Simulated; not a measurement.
# Ni2Sb2Er, a composed functional: a self-consistent calculation at fixed positions

Program: an electronic-structure code (development build), plane waves with its own PAW datasets. The cell is a known structure type with other elements put in, then strained and with its atoms displaced. It was generated, and needn't be a real material.

## Input

Lengths are in Å, energies in eV and positions fractional. Keys for the starting density, mixing and convergence are left out.

```yaml
crystal:
  lattice:
    - [0.02549, 4.12359, 0.037819]
    - [4.271054, 0.02549, 0.075819]
    - [2.057211, 2.029118, -4.925494]
  atoms:
    - { symbol: Ni, position: [0.738997, 0.276269, 0.484799] }
    - { symbol: Ni, position: [0.248873, 0.760202, 0.471461] }
    - { symbol: Sb, position: [0.391148, 0.389527, 0.241853] }
    - { symbol: Sb, position: [0.610159, 0.621935, 0.757002] }
    - { symbol: Er, position: [0.981412, 0.025227, 0.013227] }
kpoints:
  mp_grid: { grid: [5, 5, 4], shift: [0.0, 0.0, 0.5] }
magnetization:
  spin_polarized: false
scf:
  occupations: { method: fermi_dirac, width: 0.0124 }
  lower_state_search: "off"
hamiltonian:
  pseudopotentials: { kind: paw }
  xc: { exchange: { rpw86: 0.89, b88: 0.11 }, correlation: lyp }
basis:
  ecutwfc: 420
```

## Result

- Free energy: -36924.7567 eV per cell, -7384.9513 eV per atom (its zero depends on the PAW datasets)
- Energy extrapolated to zero smearing: -36924.7455 eV per cell
- Valence electrons: 88
- k-points at the start of the run: 50
- Spin: not polarised

Electrons near each atom are the smooth valence density's integral over a sphere (radii in Å: Ni 1.38, Sb 1.40, Er 1.40). The spheres may overlap, only waves up to 11 Å⁻¹ are summed, and the values aren't ionic charges.

| Atom | Electrons |
|---|---|
| Ni 1 | 18.07 |
| Ni 2 | 18.02 |
| Sb 3 | 13.82 |
| Sb 4 | 13.68 |
| Er 5 | 20.12 |

Long-wave Fourier components of the smooth valence density, as its integral over the cell times exp(-iG·r), in electrons:

| h k l | d, Å | Re | Im |
|---|---|---|---|
| 0 0 1 | 4.979 | -12.5 | -5.98 |
| 0 1 0 | 3.975 | -0.92 | -1.93 |
| 0 1 1 | 3.873 | 4.11 | -3.49 |
| 1 0 0 | 3.834 | -0.76 | 2.00 |
| 1 0 1 | 3.785 | 2.13 | 0.50 |
| 1 1 1 | 2.983 | 4.77 | -4.14 |
| 1 -1 0 | 2.948 | 4.58 | 0.35 |
| 0 1 -1 | 2.667 | 23.8 | -1.47 |
| 1 0 -1 | 2.609 | 24.2 | 2.38 |
| 1 1 0 | 2.603 | 40.9 | -2.58 |
| 0 1 2 | 2.576 | 19.5 | -5.04 |
| 1 0 2 | 2.563 | 25.2 | -0.20 |
| 1 -1 1 | 2.550 | 36.8 | 9.68 |
| 1 -1 -1 | 2.524 | 38.1 | 4.92 |

This state isn't known to be the ground state.
